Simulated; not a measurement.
# F6CrHg, PBE: a self-consistent calculation at fixed positions

Program: an electronic-structure code (development build), plane waves with its own PAW datasets. The cell is strained, with displaced atoms. It was generated, and needn't be a real material.

## Input

Lengths are in Å, energies in eV and positions fractional. Keys for the starting density, mixing and convergence are left out.

```yaml
crystal:
  lattice:
    - [5.286119, -0.000385, 0.002411]
    - [-2.643393, 4.584821, -0.001401]
    - [0.002458, -3.056624, 4.916633]
  atoms:
    - { symbol: F, position: [0.290704, 0.83899, 0.763123] }
    - { symbol: F, position: [0.923596, 0.184889, 0.793402] }
    - { symbol: F, position: [0.614229, 0.526897, 0.765855] }
    - { symbol: F, position: [0.773977, 0.171853, 0.220595] }
    - { symbol: F, position: [0.061958, 0.824939, 0.195335] }
    - { symbol: F, position: [0.366479, 0.442544, 0.195172] }
    - { symbol: Cr, position: [0.014044, 0.005808, 0.97153], spin: 3, spin_axis: [1.0, -7.0e-05, 0.00046] }
    - { symbol: Hg, position: [0.515448, 0.982186, 0.48239] }
kpoints:
  mp_grid: { grid: [4, 5, 4], shift: [0.5, 0.0, 0.5] }
magnetization:
  noncollinear: true
  spin_orbit: false
scf:
  occupations: { method: fermi_dirac, width: 0.1085 }
hamiltonian:
  pseudopotentials: { kind: paw }
  xc: pbe
basis:
  ecutwfc: 420
```

## Result

- Free energy: -22039.6854 eV per cell, -2754.9607 eV per atom (its zero depends on the PAW datasets)
- Energy extrapolated to zero smearing: -22039.6029 eV per cell
- Valence electrons: 76
- k-points at the start of the run: 40
- Spin: spinor wavefunctions
- Total spin moment of the cell: about (2.0, 0.0, 0.0) μB

Electrons near each atom are the smooth valence density's integral over a sphere (radii in Å: F 0.96, Cr 1.40, Hg 1.40). The spheres may overlap, only waves up to 11 Å⁻¹ are summed, and the values aren't ionic charges. The spin moments are the program's own, under a smooth weight round each atom that overlaps its neighbours', so an atom can show some of a neighbour's spin and they needn't add up to the total.

| Atom | Electrons | Spin moment (x, y, z), μB |
|---|---|---|
| F 1 | 6.61 | 0.01, 0.00, 0.00 |
| F 2 | 6.66 | 0.11, 0.00, 0.00 |
| F 3 | 6.62 | 0.03, 0.00, 0.00 |
| F 4 | 6.61 | 0.02, 0.00, 0.00 |
| F 5 | 6.61 | 0.04, 0.00, 0.00 |
| F 6 | 6.67 | 0.13, 0.00, 0.00 |
| Cr 7 | 13.54 | 2.00, 0.00, 0.00 |
| Hg 8 | 18.34 | -0.04, 0.00, 0.00 |

Long-wave Fourier components of the smooth valence density, as its integral over the cell times exp(-iG·r), in electrons:

| h k l | d, Å | Re | Im |
|---|---|---|---|
| 0 0 1 | 4.917 | 3.48 | 0.78 |
| 0 1 -1 | 4.378 | -1.92 | -2.66 |
| 1 0 0 | 4.374 | -2.79 | 0.66 |
| 1 -1 0 | 4.373 | -4.37 | 4.12 |
| 0 1 0 | 3.893 | 24.5 | -0.23 |
| 1 -1 1 | 3.892 | 25.5 | -1.18 |
| 1 0 -1 | 3.889 | 27.2 | -2.94 |
| 0 1 -2 | 2.873 | 18.6 | -4.98 |
| 1 0 1 | 2.873 | 21.0 | -2.38 |
| 1 -1 -1 | 2.871 | 21.2 | -3.60 |
| 1 -2 1 | 2.646 | 1.25 | -1.37 |
| 1 1 -1 | 2.646 | 3.78 | -2.52 |
| 2 -1 0 | 2.643 | 8.20 | -3.57 |
| 1 -1 2 | 2.481 | -4.47 | -0.32 |

This state isn't known to be the ground state.
